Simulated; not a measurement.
# K4In2Sb3Ga, PBE: a self-consistent calculation at fixed positions

Program: an electronic-structure code (development build), plane waves with its own PAW datasets. The cell is a crystal's, with a point defect. It was generated, and needn't be a real material.

## Input

Lengths are in Å, energies in eV and positions fractional. Keys for the starting density, mixing and convergence are left out.

```yaml
crystal:
  lattice:
    - [-0.061687, -0.019359, 6.852278]
    - [6.919578, -3.607487, 3.373917]
    - [7.01972, 3.680217, -3.499139]
  atoms:
    - { symbol: K, position: [0.346532, 0.000504, 0.703023] }
    - { symbol: K, position: [0.674091, 0.98229, 0.303036] }
    - { symbol: K, position: [0.155214, 0.702327, 0.011231] }
    - { symbol: K, position: [0.837409, 0.310139, 0.979723] }
    - { symbol: In, position: [0.266915, 0.488967, 0.507798] }
    - { symbol: In, position: [0.745977, 0.504194, 0.48399] }
    - { symbol: Sb, position: [0.345543, 0.773215, 0.426129] }
    - { symbol: Sb, position: [0.663622, 0.244063, 0.556818] }
    - { symbol: Sb, position: [0.173421, 0.431052, 0.772307] }
    - { symbol: Ga, position: [0.820784, 0.558665, 0.223279] }
kpoints:
  mp_grid: { grid: [4, 3, 3], shift: [0.5, 0.0, 0.5] }
magnetization:
  spin_polarized: false
scf:
  occupations: { method: fermi_dirac }
  lower_state_search: "off"
hamiltonian:
  pseudopotentials: { kind: paw }
  xc: pbe
basis:
  ecutwfc: 420
```

## Result

- Free energy: -40581.9385 eV per cell, -4058.1939 eV per atom (its zero depends on the PAW datasets)
- Energy extrapolated to zero smearing: -40581.8388 eV per cell
- Valence electrons: 120
- k-points at the start of the run: 18
- Spin: not polarised

Electrons near each atom are the smooth valence density's integral over a sphere (radii in Å: K 1.40, In 1.40, Sb 1.40, Ga 1.40). The spheres may overlap, only waves up to 11 Å⁻¹ are summed, and the values aren't ionic charges.

| Atom | Electrons |
|---|---|
| K 1 | 7.83 |
| K 2 | 7.83 |
| K 3 | 7.83 |
| K 4 | 7.83 |
| In 5 | 11.90 |
| In 6 | 12.02 |
| Sb 7 | 13.32 |
| Sb 8 | 13.44 |
| Sb 9 | 13.29 |
| Ga 10 | 11.94 |

Long-wave Fourier components of the smooth valence density, as its integral over the cell times exp(-iG·r), in electrons:

| h k l | d, Å | Re | Im |
|---|---|---|---|
| 0 1 1 | 6.968 | 30.1 | -0.19 |
| 0 0 1 | 6.472 | -32.5 | 0.07 |
| 0 1 0 | 6.417 | -33.1 | -0.85 |
| 1 0 -1 | 6.193 | 0.79 | -2.27 |
| 1 1 0 | 6.105 | 2.80 | -1.82 |
| 1 1 -1 | 4.999 | 0.80 | 2.40 |
| 1 0 0 | 4.972 | -3.69 | 0.36 |
| 1 0 -2 | 4.102 | -14.8 | 2.91 |
| 1 -1 -1 | 4.059 | 13.8 | -0.37 |
| 1 1 1 | 4.036 | -18.7 | -1.12 |
| 1 2 0 | 4.024 | 16.5 | -0.18 |
| 0 1 2 | 3.933 | -23.6 | -1.00 |
| 0 2 1 | 3.896 | -22.5 | -2.93 |
| 1 -1 -2 | 3.877 | 0.94 | -1.18 |

This state isn't known to be the ground state.
